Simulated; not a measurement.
# PtCl4K2, r2SCAN: a self-consistent calculation at fixed positions

Program: an electronic-structure code (development build), plane waves with its own PAW datasets. The cell is strained, with displaced atoms. It was generated, and needn't be a real material.

## Input

Lengths are in Å, energies in eV and positions fractional. Keys for the starting density, mixing and convergence are left out.

```yaml
crystal:
  lattice:
    - [7.110757, -0.037447, 0.117047]
    - [-0.037447, 6.939491, -0.06575]
    - [0.068833, -0.038666, 4.1556]
  atoms:
    - { symbol: Pt, position: [0.496208, 0.528522, 0.494692] }
    - { symbol: Cl, position: [0.734366, 0.236636, 0.507272] }
    - { symbol: Cl, position: [0.736161, 0.751199, 0.51144] }
    - { symbol: Cl, position: [0.262777, 0.725449, 0.521918] }
    - { symbol: Cl, position: [0.260146, 0.253813, 0.505563] }
    - { symbol: K, position: [0.013635, 0.493038, 0.973355] }
    - { symbol: K, position: [0.515335, 0.001103, 0.01667] }
kpoints:
  mp_grid: { grid: [3, 3, 4], shift: [0.5, 0.0, 0.0] }
magnetization:
  spin_polarized: false
scf:
  occupations: { method: fermi_dirac }
  lower_state_search: "off"
hamiltonian:
  pseudopotentials: { kind: paw }
  xc: r2scan
basis:
  ecutwfc: 500
```

## Result

- Free energy: -19966.0461 eV per cell, -2852.2923 eV per atom (its zero depends on the PAW datasets)
- Energy extrapolated to zero smearing: -19966.0460 eV per cell
- Valence electrons: 64
- k-points at the start of the run: 19
- Spin: not polarised

Electrons near each atom are the smooth valence density's integral over a sphere (radii in Å: Pt 1.40, Cl 1.28, K 1.40). The spheres may overlap, only waves up to 11 Å⁻¹ are summed, and the values aren't ionic charges.

| Atom | Electrons |
|---|---|
| Pt 1 | 16.99 |
| Cl 2 | 6.19 |
| Cl 3 | 6.28 |
| Cl 4 | 6.39 |
| Cl 5 | 6.20 |
| K 6 | 7.82 |
| K 7 | 7.83 |

Long-wave Fourier components of the smooth valence density, as its integral over the cell times exp(-iG·r), in electrons:

| h k l | d, Å | Re | Im |
|---|---|---|---|
| 1 0 0 | 7.108 | -18.4 | -0.29 |
| 0 1 0 | 6.938 | -16.4 | 2.33 |
| 1 -1 0 | 4.990 | 0.72 | 6.04 |
| 1 1 0 | 4.940 | 0.64 | 0.15 |
| 0 0 1 | 4.153 | -20.5 | 1.36 |
| 1 0 1 | 3.639 | 14.2 | 2.22 |
| 0 1 -1 | 3.593 | 13.0 | -1.09 |
| 2 0 0 | 3.554 | 6.69 | -1.85 |
| 1 0 -1 | 3.536 | 13.2 | -1.51 |
| 0 1 1 | 3.535 | 12.0 | -3.58 |
| 0 2 0 | 3.469 | 6.13 | -5.66 |
| 1 -1 1 | 3.251 | -22.0 | -3.24 |
| 1 1 1 | 3.194 | -21.7 | 1.12 |
| 2 -1 0 | 3.176 | -10.6 | -2.66 |

This state isn't known to be the ground state.
